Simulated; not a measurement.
# SbNiTb, a composed functional: a self-consistent calculation at fixed positions

Program: an electronic-structure code (development build), plane waves with its own PAW datasets. The cell matches entry 1537829 of the Crystallography Open Database, at 0.962 times its volume per atom.

## Input

Lengths are in Å, energies in eV and positions fractional. Keys for the starting density, mixing and convergence are left out.

```yaml
crystal:
  lattice:
    - [0.0, 3.12234493, 3.12234493]
    - [3.12234493, 0.0, 3.12234493]
    - [3.12234493, 3.12234493, 0.0]
  atoms:
    - { symbol: Sb, position: [0.0, 0.0, 0.0] }
    - { symbol: Ni, position: [0.25, 0.25, 0.25], spin: 2.0 }
    - { symbol: Tb, position: [0.5, 0.5, 0.5], spin: -6.0 }
kpoints:
  mp_grid: { grid: [3, 3, 3], shift: [0, 0, 0] }
magnetization:
  spin_polarized: true
scf:
  occupations: { method: fermi_dirac }
hamiltonian:
  pseudopotentials: { kind: paw }
  xc:
    exchange: pbe
    correlation: pbe
    exx: { coeff: 0.329, omega: 0.261 }
basis:
  ecutwfc: 420
```

## Result

The hybrid ran on the mesh above. Its free energy and density were then corrected to a 5×5×5 mesh, by adding the change that a PBE run showed between the two meshes.

- Free energy: -22276.4901 eV per cell, -7425.4967 eV per atom (its zero depends on the PAW datasets)
- Valence electrons: 52
- Spin: collinear
- Total spin moment of the cell: about -6.1 μB

Electrons near each atom are the smooth valence density's integral over a sphere (radii in Å: Sb 1.40, Ni 1.38, Tb 1.40). The spheres may overlap, only waves up to 11 Å⁻¹ are summed, and the values aren't ionic charges. The spin moments are the program's own, from other spheres that don't overlap.

| Atom | Electrons | Spin moment, μB |
|---|---|---|
| Sb 1 | 13.29 | 0.04 |
| Ni 2 | 17.96 | 0.10 |
| Tb 3 | 16.79 | -6.07 |

Long-wave Fourier components of the smooth valence density, as its integral over the cell times exp(-iG·r), in electrons:

| h k l | d, Å | Re | Im |
|---|---|---|---|
| 0 0 1 | 3.605 | -2.82 | -14.9 |
| 0 1 0 | 3.605 | -2.82 | -14.9 |
| 1 0 0 | 3.605 | -2.82 | -14.9 |
| 1 1 1 | 3.605 | -2.82 | 14.9 |
| 0 1 1 | 3.122 | 7.03 | 0.00 |
| 1 0 1 | 3.122 | 7.03 | 0.00 |
| 1 1 0 | 3.122 | 7.03 | 0.00 |
| 0 1 -1 | 2.208 | 26.5 | 0.00 |
| 1 0 -1 | 2.208 | 26.5 | 0.00 |
| 1 1 2 | 2.208 | 26.5 | 0.00 |
| 1 2 1 | 2.208 | 26.5 | 0.00 |
| 1 -1 0 | 2.208 | 26.5 | 0.00 |
| 2 1 1 | 2.208 | 26.5 | 0.00 |
| 0 1 2 | 1.883 | -1.58 | 9.93 |

This state isn't known to be the ground state. An open f shell has many self-consistent states, and a run often ends in a higher one.
